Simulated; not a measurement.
# Tb3Mn3SiSn2, r2SCAN: a self-consistent calculation at fixed positions

Program: an electronic-structure code (development build), plane waves with its own PAW datasets. The cell is disordered. It was generated, and needn't be a real material.

## Input

Lengths are in Å, energies in eV and positions fractional. Keys for the starting density, mixing and convergence are left out.

```yaml
crystal:
  lattice:
    - [5.40355, 0.080405, 0.123035]
    - [-0.747719, 6.175431, 1.29324]
    - [-0.483944, 0.424102, 6.504463]
  atoms:
    - { symbol: Tb, position: [0.241578, 0.362656, 0.115555] }
    - { symbol: Tb, position: [0.760154, 0.427302, 0.383206] }
    - { symbol: Tb, position: [0.939928, 0.704029, 0.73283] }
    - { symbol: Mn, position: [0.179549, 0.167341, 0.592341] }
    - { symbol: Mn, position: [0.02339, 0.917707, 0.08933] }
    - { symbol: Mn, position: [0.346545, 0.713311, 0.384369] }
    - { symbol: Si, position: [0.558963, 0.982199, 0.572023] }
    - { symbol: Sn, position: [0.71891, 0.242743, 0.980037] }
    - { symbol: Sn, position: [0.539038, 0.81726, 0.984435] }
kpoints:
  mp_grid: { grid: [4, 3, 3], shift: [0.0, 0.5, 0.5] }
magnetization:
  spin_polarized: false
scf:
  occupations: { method: fermi_dirac }
hamiltonian:
  pseudopotentials: { kind: paw }
  xc: r2scan
basis:
  ecutwfc: 500
```

## Result

- Free energy: -54274.6405 eV per cell, -6030.5156 eV per atom (its zero depends on the PAW datasets)
- Energy extrapolated to zero smearing: -54274.2906 eV per cell
- Valence electrons: 134
- k-points at the start of the run: 19
- Spin: not polarised

Electrons near each atom are the smooth valence density's integral over a sphere (radii in Å: Tb 1.40, Mn 1.40, Si 1.40, Sn 1.40). The spheres may overlap, only waves up to 11 Å⁻¹ are summed, and the values aren't ionic charges.

| Atom | Electrons |
|---|---|
| Tb 1 | 16.89 |
| Tb 2 | 16.84 |
| Tb 3 | 16.87 |
| Mn 4 | 14.08 |
| Mn 5 | 14.22 |
| Mn 6 | 14.20 |
| Si 7 | 3.31 |
| Sn 8 | 12.44 |
| Sn 9 | 12.43 |

Long-wave Fourier components of the smooth valence density, as its integral over the cell times exp(-iG·r), in electrons:

| h k l | d, Å | Re | Im |
|---|---|---|---|
| 0 0 1 | 6.284 | 9.55 | -10.5 |
| 0 1 0 | 6.086 | -6.13 | 3.45 |
| 1 0 0 | 5.378 | 11.8 | -3.83 |
| 0 1 1 | 5.120 | 3.68 | 11.7 |
| 1 -1 0 | 4.219 | 4.38 | -6.53 |
| 1 0 -1 | 4.136 | 8.06 | -5.46 |
| 1 0 1 | 4.037 | -9.04 | 16.3 |
| 1 -1 -1 | 3.896 | -6.88 | 8.73 |
| 0 1 -1 | 3.878 | 18.7 | -11.9 |
| 1 1 0 | 3.864 | 3.01 | -8.17 |
| 1 1 1 | 3.545 | -7.40 | 1.78 |
| 1 -1 1 | 3.209 | 17.6 | 14.7 |
| 0 1 2 | 3.163 | -2.86 | -31.9 |
| 0 0 2 | 3.142 | 18.5 | -8.46 |

This state isn't known to be the ground state.
